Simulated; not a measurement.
# V2F4, PBE: a self-consistent calculation at fixed positions

Program: an electronic-structure code (development build), plane waves with its own PAW datasets. The cell is a known structure type with other elements put in, at an estimated volume. It was generated, and needn't be a real material.

## Input

Lengths are in Å, energies in eV and positions fractional. Keys for the starting density, mixing and convergence are left out.

```yaml
crystal:
  lattice:
    - [4.99944494, 0.0, 0.0]
    - [0.0, 4.99944494, 0.0]
    - [0.0, 0.0, 3.28639351]
  atoms:
    - { symbol: V, position: [0.0, 0.0, 0.0], spin: 3.0 }
    - { symbol: V, position: [0.5, 0.5, 0.5], spin: 3.0 }
    - { symbol: F, position: [0.304, 0.304, 0.0] }
    - { symbol: F, position: [0.696, 0.696, 0.0] }
    - { symbol: F, position: [0.804, 0.196, 0.5] }
    - { symbol: F, position: [0.196, 0.804, 0.5] }
kpoints:
  mp_grid: { grid: [4, 4, 6], shift: [0.0, 0.0, 0.5] }
magnetization:
  spin_polarized: true
scf:
  occupations: { method: fermi_dirac, width: 0.0318 }
hamiltonian:
  pseudopotentials: { kind: paw }
  xc: pbe
basis:
  ecutwfc: 420
```

## Result

- Free energy: -9061.7597 eV per cell, -1510.2933 eV per atom (its zero depends on the PAW datasets)
- Energy extrapolated to zero smearing: -9061.7597 eV per cell
- Valence electrons: 54
- k-points at the start of the run: 18
- Spin: collinear
- Total spin moment of the cell: about 6.0 μB

Electrons near each atom are the smooth valence density's integral over a sphere (radii in Å: V 1.40, F 0.96). The spheres may overlap, only waves up to 11 Å⁻¹ are summed, and the values aren't ionic charges. The spin moments are the program's own, from other spheres that don't overlap.

| Atom | Electrons | Spin moment, μB |
|---|---|---|
| V 1 | 11.99 | 2.31 |
| V 2 | 11.99 | 2.31 |
| F 3 | 6.71 | 0.02 |
| F 4 | 6.71 | 0.02 |
| F 5 | 6.71 | 0.02 |
| F 6 | 6.71 | 0.02 |

Long-wave Fourier components of the smooth valence density, as its integral over the cell times exp(-iG·r), in electrons:

| h k l | d, Å | Re | Im |
|---|---|---|---|
| 1 1 0 | 3.535 | 21.0 | 0.00 |
| 1 -1 0 | 3.535 | 21.0 | 0.00 |
| 0 1 1 | 2.746 | 8.82 | 0.00 |
| 0 1 -1 | 2.746 | 8.82 | 0.00 |
| 1 0 1 | 2.746 | 8.82 | 0.00 |
| 1 0 -1 | 2.746 | 8.82 | 0.00 |
| 0 2 0 | 2.500 | -0.52 | 0.00 |
| 2 0 0 | 2.500 | -0.52 | 0.00 |
| 1 1 1 | 2.407 | -16.9 | 0.00 |
| 1 1 -1 | 2.407 | -16.9 | 0.00 |
| 1 -1 1 | 2.407 | 16.9 | 0.00 |
| 1 -1 -1 | 2.407 | 16.9 | 0.00 |
| 1 2 0 | 2.236 | 10.6 | 0.00 |
| 1 -2 0 | 2.236 | -10.6 | 0.00 |

This state isn't known to be the ground state.
